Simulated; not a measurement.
# Nb4N4Cl4S4, r2SCAN: a self-consistent calculation at fixed positions

Program: an electronic-structure code (development build), plane waves with its own PAW datasets. The cell is a known structure type with other elements put in, at an estimated volume. It was generated, and needn't be a real material.

## Input

Lengths are in Å, energies in eV and positions fractional. Keys for the starting density, mixing and convergence are left out.

```yaml
crystal:
  lattice:
    - [9.66942959, 0.0, 0.0]
    - [0.0, 4.02416105, 0.0]
    - [0.0, 0.0, 9.89829188]
  atoms:
    - { symbol: Nb, position: [0.155, 0.25, 0.609] }
    - { symbol: Nb, position: [0.345, 0.75, 0.109] }
    - { symbol: Nb, position: [0.655, 0.25, 0.891] }
    - { symbol: Nb, position: [0.845, 0.75, 0.391] }
    - { symbol: "N", position: [0.474, 0.25, 0.391] }
    - { symbol: "N", position: [0.026, 0.75, 0.891] }
    - { symbol: "N", position: [0.974, 0.25, 0.109] }
    - { symbol: "N", position: [0.526, 0.75, 0.609] }
    - { symbol: Cl, position: [0.134, 0.25, 0.829] }
    - { symbol: Cl, position: [0.366, 0.75, 0.329] }
    - { symbol: Cl, position: [0.634, 0.25, 0.671] }
    - { symbol: Cl, position: [0.866, 0.75, 0.171] }
    - { symbol: S, position: [0.199, 0.25, 0.391] }
    - { symbol: S, position: [0.301, 0.75, 0.891] }
    - { symbol: S, position: [0.699, 0.25, 0.109] }
    - { symbol: S, position: [0.801, 0.75, 0.609] }
kpoints:
  mp_grid: { grid: [2, 5, 2], shift: [0.0, 0.0, 0.5] }
magnetization:
  spin_polarized: false
scf:
  occupations: { method: fermi_dirac }
  lower_state_search: "off"
hamiltonian:
  pseudopotentials: { kind: paw }
  xc: r2scan
basis:
  ecutwfc: 500
```

## Result

- Free energy: -27716.8530 eV per cell, -1732.3033 eV per atom (its zero depends on the PAW datasets)
- Energy extrapolated to zero smearing: -27716.5038 eV per cell
- Valence electrons: 124
- k-points at the start of the run: 6
- Spin: not polarised

Electrons near each atom are the smooth valence density's integral over a sphere (radii in Å: Nb 1.40, N 1.02, Cl 1.28, S 1.32). The spheres may overlap, only waves up to 11 Å⁻¹ are summed, and the values aren't ionic charges.

| Atom | Electrons |
|---|---|
| Nb 1 | 11.29 |
| Nb 2 | 11.29 |
| Nb 3 | 11.29 |
| Nb 4 | 11.29 |
| N 5 | 4.18 |
| N 6 | 4.18 |
| N 7 | 4.18 |
| N 8 | 4.18 |
| Cl 9 | 6.34 |
| Cl 10 | 6.34 |
| Cl 11 | 6.34 |
| Cl 12 | 6.34 |
| S 13 | 5.34 |
| S 14 | 5.34 |
| S 15 | 5.34 |
| S 16 | 5.34 |

Long-wave Fourier components of the smooth valence density, as its integral over the cell times exp(-iG·r), in electrons:

| h k l | d, Å | Re | Im |
|---|---|---|---|
| 1 0 1 | 6.917 | -2.43 | 0.00 |
| 1 0 -1 | 6.917 | -2.43 | 0.00 |
| 0 0 2 | 4.949 | 3.50 | 0.00 |
| 2 0 0 | 4.835 | -14.2 | 0.00 |
| 1 0 2 | 4.406 | 0.85 | 0.00 |
| 1 0 -2 | 4.406 | -0.85 | 0.00 |
| 2 0 1 | 4.344 | 35.8 | 0.00 |
| 2 0 -1 | 4.344 | -35.8 | 0.00 |
| 0 1 1 | 3.728 | 17.3 | 0.00 |
| 0 1 -1 | 3.728 | -17.3 | 0.00 |
| 1 1 1 | 3.478 | 25.3 | 0.00 |
| 1 1 -1 | 3.478 | 25.3 | 0.00 |
| 1 -1 1 | 3.478 | -25.3 | 0.00 |
| 1 -1 -1 | 3.478 | -25.3 | 0.00 |

This state isn't known to be the ground state.
